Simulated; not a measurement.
# LiDyCl6, PBE: a self-consistent calculation at fixed positions

Program: an electronic-structure code (development build), plane waves with its own PAW datasets. The cell is a known structure type with other elements put in, then strained and with its atoms displaced. It was generated, and needn't be a real material.

## Input

Lengths are in Å, energies in eV and positions fractional. Keys for the starting density, mixing and convergence are left out.

```yaml
crystal:
  lattice:
    - [3.311752, 5.518288, -0.135499]
    - [-3.186796, 5.446145, -0.104631]
    - [-0.069441, -3.779626, 6.119872]
  atoms:
    - { symbol: Li, position: [0.489176, 0.508738, 0.508545] }
    - { symbol: Dy, position: [0.00802, 0.971009, 0.0028] }
    - { symbol: Cl, position: [0.220262, 0.842113, 0.695869] }
    - { symbol: Cl, position: [0.615416, 0.24471, 0.781667] }
    - { symbol: Cl, position: [0.931192, 0.601139, 0.800208] }
    - { symbol: Cl, position: [0.751576, 0.104727, 0.246199] }
    - { symbol: Cl, position: [0.343815, 0.732817, 0.237772] }
    - { symbol: Cl, position: [0.120745, 0.426792, 0.267719] }
kpoints:
  mp_grid: { grid: [4, 4, 3], shift: [0.5, 0.0, 0.5] }
magnetization:
  spin_polarized: false
scf:
  occupations: { method: fermi_dirac }
  lower_state_search: "off"
hamiltonian:
  pseudopotentials: { kind: paw }
  xc: pbe
basis:
  ecutwfc: 420
```

## Result

- Free energy: -17292.8338 eV per cell, -2161.6042 eV per atom (its zero depends on the PAW datasets)
- Energy extrapolated to zero smearing: -17292.4185 eV per cell
- Valence electrons: 65
- k-points at the start of the run: 24
- Spin: not polarised

Electrons near each atom are the smooth valence density's integral over a sphere (radii in Å: Li 1.40, Dy 1.40, Cl 1.28). The spheres may overlap, only waves up to 11 Å⁻¹ are summed, and the values aren't ionic charges.

| Atom | Electrons |
|---|---|
| Li 1 | 2.77 |
| Dy 2 | 18.13 |
| Cl 3 | 6.11 |
| Cl 4 | 6.13 |
| Cl 5 | 6.26 |
| Cl 6 | 6.13 |
| Cl 7 | 6.21 |
| Cl 8 | 6.09 |

Long-wave Fourier components of the smooth valence density, as its integral over the cell times exp(-iG·r), in electrons:

| h k l | d, Å | Re | Im |
|---|---|---|---|
| 0 0 1 | 6.035 | 15.8 | -0.87 |
| 1 0 0 | 5.343 | 17.2 | -3.34 |
| 1 1 -1 | 5.306 | 12.3 | 3.87 |
| 0 1 0 | 5.272 | 11.6 | 5.19 |
| 1 0 -1 | 4.854 | 21.3 | 2.53 |
| 0 1 -1 | 4.752 | 18.4 | 2.25 |
| 1 1 0 | 4.601 | 23.7 | 8.51 |
| 1 1 -2 | 3.564 | 14.3 | 3.05 |
| 1 0 1 | 3.482 | 12.8 | 2.31 |
| 0 1 1 | 3.480 | 12.3 | 1.36 |
| 1 -1 0 | 3.249 | 0.84 | -2.51 |
| 2 1 -1 | 3.214 | 4.52 | 1.89 |
| 1 2 -1 | 3.154 | 6.42 | 3.06 |
| 1 0 -2 | 3.089 | 13.5 | -0.75 |

This state isn't known to be the ground state.
